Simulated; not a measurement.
# C2H6, PBEsol: a self-consistent calculation at fixed positions

Program: an electronic-structure code (development build), plane waves with its own PAW datasets. The system is an isolated atom, molecule or cluster in a periodic box.

## Input

Lengths are in Å, energies in eV and positions fractional. Keys for the starting density, mixing and convergence are left out.

```yaml
crystal:
  lattice:
    - [10.752772, 0.0, 0.0]
    - [0.0, 10.04774, 0.0]
    - [0.0, 0.0, 10.716403]
  atoms:
    - { symbol: C, position: [0.539665784, 0.502033192, 0.454108121] }
    - { symbol: C, position: [0.451025714, 0.507128649, 0.547982505] }
    - { symbol: H, position: [0.632318758, 0.465469246, 0.485629297] }
    - { symbol: H, position: [0.565664605, 0.606519216, 0.436559664] }
    - { symbol: H, position: [0.509810687, 0.439484656, 0.368929073] }
    - { symbol: H, position: [0.367681242, 0.544192821, 0.52100792] }
    - { symbol: H, position: [0.415450002, 0.393480784, 0.568471339] }
    - { symbol: H, position: [0.474559877, 0.545294077, 0.631070927] }
kpoints:
  mp_grid: { grid: [1, 1, 1], shift: [0.0, 0.0, 0.0] }
magnetization:
  spin_polarized: false
scf:
  occupations: { method: fixed }
  lower_state_search: "off"
hamiltonian:
  pseudopotentials: { kind: paw }
  xc: pbesol
basis:
  ecutwfc: 420
```

## Result

- Free energy: -587.7529 eV per cell, -73.4691 eV per atom (its zero depends on the PAW datasets)
- Valence electrons: 14
- k-points at the start of the run: 1
- Spin: not polarised

Electrons near each atom are the smooth valence density's integral over a sphere (radii in Å: C 1.06, H 0.66). The spheres may overlap, only waves up to 11 Å⁻¹ are summed, and the values aren't ionic charges.

| Atom | Electrons |
|---|---|
| C 1 | 4.74 |
| C 2 | 4.91 |
| H 3 | 0.85 |
| H 4 | 0.86 |
| H 5 | 0.80 |
| H 6 | 0.98 |
| H 7 | 0.74 |
| H 8 | 0.99 |

Long-wave Fourier components of the smooth valence density, as its integral over the cell times exp(-iG·r), in electrons:

| h k l | d, Å | Re | Im |
|---|---|---|---|
| 1 0 0 | 10.753 | -12.3 | -0.41 |
| 0 0 1 | 10.716 | -12.3 | 0.11 |
| 0 1 0 | 10.048 | -12.8 | 0.17 |
| 1 0 1 | 7.590 | 12.1 | 0.29 |
| 1 0 -1 | 7.590 | 9.54 | 0.39 |
| 1 1 0 | 7.341 | 11.2 | 0.19 |
| 1 -1 0 | 7.341 | 11.4 | 0.54 |
| 0 1 1 | 7.330 | 11.3 | -0.31 |
| 0 1 -1 | 7.330 | 11.4 | -0.07 |
| 1 1 1 | 6.056 | -10.9 | -0.04 |
| 1 1 -1 | 6.056 | -8.81 | -0.18 |
| 1 -1 1 | 6.056 | -11.2 | -0.43 |
| 1 -1 -1 | 6.056 | -8.80 | -0.54 |
| 2 0 0 | 5.376 | 8.32 | 0.63 |

This state isn't known to be the ground state.
